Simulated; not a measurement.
# I6B2Hg, r2SCAN: a self-consistent calculation at fixed positions

Program: an electronic-structure code (development build), plane waves with its own PAW datasets. The cell is a crystal's, with a point defect. It was generated, and needn't be a real material.

## Input

Lengths are in Å, energies in eV and positions fractional. Keys for the starting density, mixing and convergence are left out.

```yaml
crystal:
  lattice:
    - [7.246862, 0.010121, -0.000755]
    - [-3.614666, 6.260616, -0.005664]
    - [-0.000804, -0.007434, 7.714573]
  atoms:
    - { symbol: I, position: [0.070387, 0.386698, 0.238398] }
    - { symbol: I, position: [0.667022, 0.035017, 0.761119] }
    - { symbol: I, position: [0.564016, 0.589532, 0.253485] }
    - { symbol: I, position: [0.97097, 0.614829, 0.745566] }
    - { symbol: I, position: [0.325245, 0.970846, 0.275537] }
    - { symbol: I, position: [0.356833, 0.322903, 0.77411] }
    - { symbol: B, position: [0.300196, 0.657897, 0.273703] }
    - { symbol: B, position: [0.660996, 0.295265, 0.739196] }
    - { symbol: Hg, position: [0.034796, 0.919921, 0.054936] }
kpoints:
  mp_grid: { grid: [3, 3, 3], shift: [0.0, 0.5, 0.0] }
magnetization:
  spin_polarized: false
scf:
  occupations: { method: fermi_dirac }
  lower_state_search: "off"
hamiltonian:
  pseudopotentials: { kind: paw }
  xc: r2scan
basis:
  ecutwfc: 500
```

## Result

- Free energy: -59305.7324 eV per cell, -6589.5258 eV per atom (its zero depends on the PAW datasets)
- Energy extrapolated to zero smearing: -59305.7254 eV per cell
- Valence electrons: 128
- k-points at the start of the run: 14
- Spin: not polarised

Electrons near each atom are the smooth valence density's integral over a sphere (radii in Å: I 1.40, B 1.15, Hg 1.40). The spheres may overlap, only waves up to 11 Å⁻¹ are summed, and the values aren't ionic charges.

| Atom | Electrons |
|---|---|
| I 1 | 15.39 |
| I 2 | 15.29 |
| I 3 | 15.14 |
| I 4 | 15.08 |
| I 5 | 15.19 |
| I 6 | 15.06 |
| B 7 | 3.08 |
| B 8 | 2.79 |
| Hg 9 | 18.68 |

Long-wave Fourier components of the smooth valence density, as its integral over the cell times exp(-iG·r), in electrons:

| h k l | d, Å | Re | Im |
|---|---|---|---|
| 0 0 1 | 7.715 | 18.1 | -6.15 |
| 1 0 0 | 6.281 | 6.33 | -13.9 |
| 1 -1 0 | 6.266 | 5.33 | -11.4 |
| 0 1 0 | 6.266 | 1.10 | 2.54 |
| 1 0 -1 | 4.873 | 36.4 | -1.38 |
| 0 1 -1 | 4.868 | -1.87 | 2.54 |
| 1 0 1 | 4.868 | -5.61 | -3.87 |
| 1 -1 1 | 4.865 | 21.3 | -15.7 |
| 1 -1 -1 | 4.862 | 7.18 | 1.18 |
| 0 1 1 | 4.859 | 24.9 | 5.15 |
| 0 0 2 | 3.857 | -62.9 | -1.99 |
| 2 -1 0 | 3.623 | -22.3 | -15.2 |
| 1 1 0 | 3.623 | -9.44 | 8.78 |
| 1 -2 0 | 3.615 | -25.7 | -11.2 |

This state isn't known to be the ground state.
